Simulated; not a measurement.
# Sb4Ti2, a composed functional: a self-consistent calculation at fixed positions

Program: an electronic-structure code (development build), plane waves with its own PAW datasets. The cell matches entry 4339242 of the Crystallography Open Database, at 1.049 times its volume per atom.

## Input

Lengths are in Å, energies in eV and positions fractional. Keys for the starting density, mixing and convergence are left out.

```yaml
crystal:
  lattice:
    - [-3.38397448, 3.38397448, 2.95615068]
    - [3.38397448, -3.38397448, 2.95615068]
    - [3.38397448, 3.38397448, -2.95615068]
  atoms:
    - { symbol: Sb, position: [0.65156, 0.15156, 0.80312] }
    - { symbol: Sb, position: [0.15156, 0.34844, 0.5] }
    - { symbol: Sb, position: [0.34844, 0.84844, 0.19688] }
    - { symbol: Sb, position: [0.84844, 0.65156, 0.5] }
    - { symbol: Ti, position: [0.25, 0.25, 0.0] }
    - { symbol: Ti, position: [0.75, 0.75, 0.0] }
kpoints:
  mp_grid: { grid: [4, 4, 4], shift: [0.5, 0.5, 0.5] }
magnetization:
  spin_polarized: false
scf:
  occupations: { method: fermi_dirac }
  lower_state_search: "off"
hamiltonian:
  pseudopotentials: { kind: paw }
  xc: { exchange: { rpbe: 0.55, slater: 0.45 }, correlation: lyp }
basis:
  ecutwfc: 420
```

## Result

- Free energy: -30511.6104 eV per cell, -5085.2684 eV per atom (its zero depends on the PAW datasets)
- Energy extrapolated to zero smearing: -30511.5793 eV per cell
- Valence electrons: 84
- k-points at the start of the run: 11
- Spin: not polarised

Electrons near each atom are the smooth valence density's integral over a sphere (radii in Å: Sb 1.40, Ti 1.40). The spheres may overlap, only waves up to 11 Å⁻¹ are summed, and the values aren't ionic charges.

| Atom | Electrons |
|---|---|
| Sb 1 | 13.15 |
| Sb 2 | 13.15 |
| Sb 3 | 13.15 |
| Sb 4 | 13.15 |
| Ti 5 | 10.83 |
| Ti 6 | 10.83 |

Long-wave Fourier components of the smooth valence density, as its integral over the cell times exp(-iG·r), in electrons:

| h k l | d, Å | Re | Im |
|---|---|---|---|
| 1 -1 0 | 4.786 | 3.31 | 0.00 |
| 0 0 1 | 4.786 | 3.31 | 0.00 |
| 1 -1 -1 | 3.384 | 3.21 | 0.00 |
| 1 -1 1 | 3.384 | 3.21 | 0.00 |
| 1 1 -1 | 2.956 | 20.8 | 0.00 |
| 0 1 1 | 2.694 | 24.9 | 0.00 |
| 1 -2 0 | 2.694 | -24.9 | 0.00 |
| 2 -1 -1 | 2.694 | -24.9 | 0.00 |
| 0 1 -2 | 2.694 | -24.9 | 0.00 |
| 1 0 1 | 2.694 | -24.9 | 0.00 |
| 1 0 -2 | 2.694 | 24.9 | 0.00 |
| 1 -2 1 | 2.694 | 24.9 | 0.00 |
| 2 -1 0 | 2.694 | 24.9 | 0.00 |
| 0 2 -1 | 2.515 | -22.5 | 0.00 |

This state isn't known to be the ground state.
